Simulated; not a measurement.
# La2Os4, r2SCAN with spin-orbit coupling: a self-consistent calculation at fixed positions

Program: an electronic-structure code (development build), plane waves with its own PAW datasets. The cell is a known structure type with other elements put in, at an estimated volume. It was generated, and needn't be a real material.

## Input

Lengths are in Å, energies in eV and positions fractional. Keys for the starting density, mixing and convergence are left out.

```yaml
crystal:
  lattice:
    - [0.0, 3.812796, 3.812796]
    - [3.812796, 0.0, 3.812796]
    - [3.812796, 3.812796, 0.0]
  atoms:
    - { symbol: La, position: [0.0, 0.0, 0.0] }
    - { symbol: La, position: [0.25, 0.25, 0.25] }
    - { symbol: Os, position: [0.625, 0.625, 0.625] }
    - { symbol: Os, position: [0.125, 0.625, 0.625] }
    - { symbol: Os, position: [0.625, 0.625, 0.125] }
    - { symbol: Os, position: [0.625, 0.125, 0.625] }
kpoints:
  mp_grid: { grid: [4, 4, 4], shift: [0.0, 0.0, 0.0] }
magnetization:
  noncollinear: true
  spin_orbit: true
scf:
  occupations: { method: fermi_dirac, width: 0.0124 }
hamiltonian:
  pseudopotentials: { kind: paw_fr }
  xc: r2scan
basis:
  ecutwfc: 500
```

## Result

- Free energy: -57993.4154 eV per cell, -9665.5692 eV per atom (its zero depends on the PAW datasets)
- Energy extrapolated to zero smearing: -57993.4105 eV per cell
- Valence electrons: 86
- k-points at the start of the run: 8
- Spin: spinor wavefunctions, with every site's spin moment under 0.01 μB

Electrons near each atom are the smooth valence density's integral over a sphere (radii in Å: La 1.40, Os 1.40). The spheres may overlap, only waves up to 11 Å⁻¹ are summed, and the values aren't ionic charges.

| Atom | Electrons |
|---|---|
| La 1 | 8.44 |
| La 2 | 8.44 |
| Os 3 | 15.02 |
| Os 4 | 15.02 |
| Os 5 | 15.02 |
| Os 6 | 15.02 |

Long-wave Fourier components of the smooth valence density, as its integral over the cell times exp(-iG·r), in electrons:

| h k l | d, Å | Re | Im |
|---|---|---|---|
| 0 0 1 | 4.403 | -10.5 | 10.5 |
| 0 1 0 | 4.403 | -10.5 | 10.5 |
| 1 0 0 | 4.403 | -10.5 | 10.5 |
| 1 1 1 | 4.403 | -10.5 | -10.5 |
| 0 1 -1 | 2.696 | 6.34 | 0.00 |
| 1 0 -1 | 2.696 | 6.34 | 0.00 |
| 1 1 2 | 2.696 | 6.34 | 0.00 |
| 1 2 1 | 2.696 | 6.34 | 0.00 |
| 1 -1 0 | 2.696 | 6.34 | 0.00 |
| 2 1 1 | 2.696 | 6.34 | 0.00 |
| 0 1 2 | 2.299 | 11.4 | 11.4 |
| 0 2 1 | 2.299 | 11.4 | 11.4 |
| 1 0 2 | 2.299 | 11.4 | 11.4 |
| 1 1 -1 | 2.299 | 11.4 | -11.4 |

This state isn't known to be the ground state.
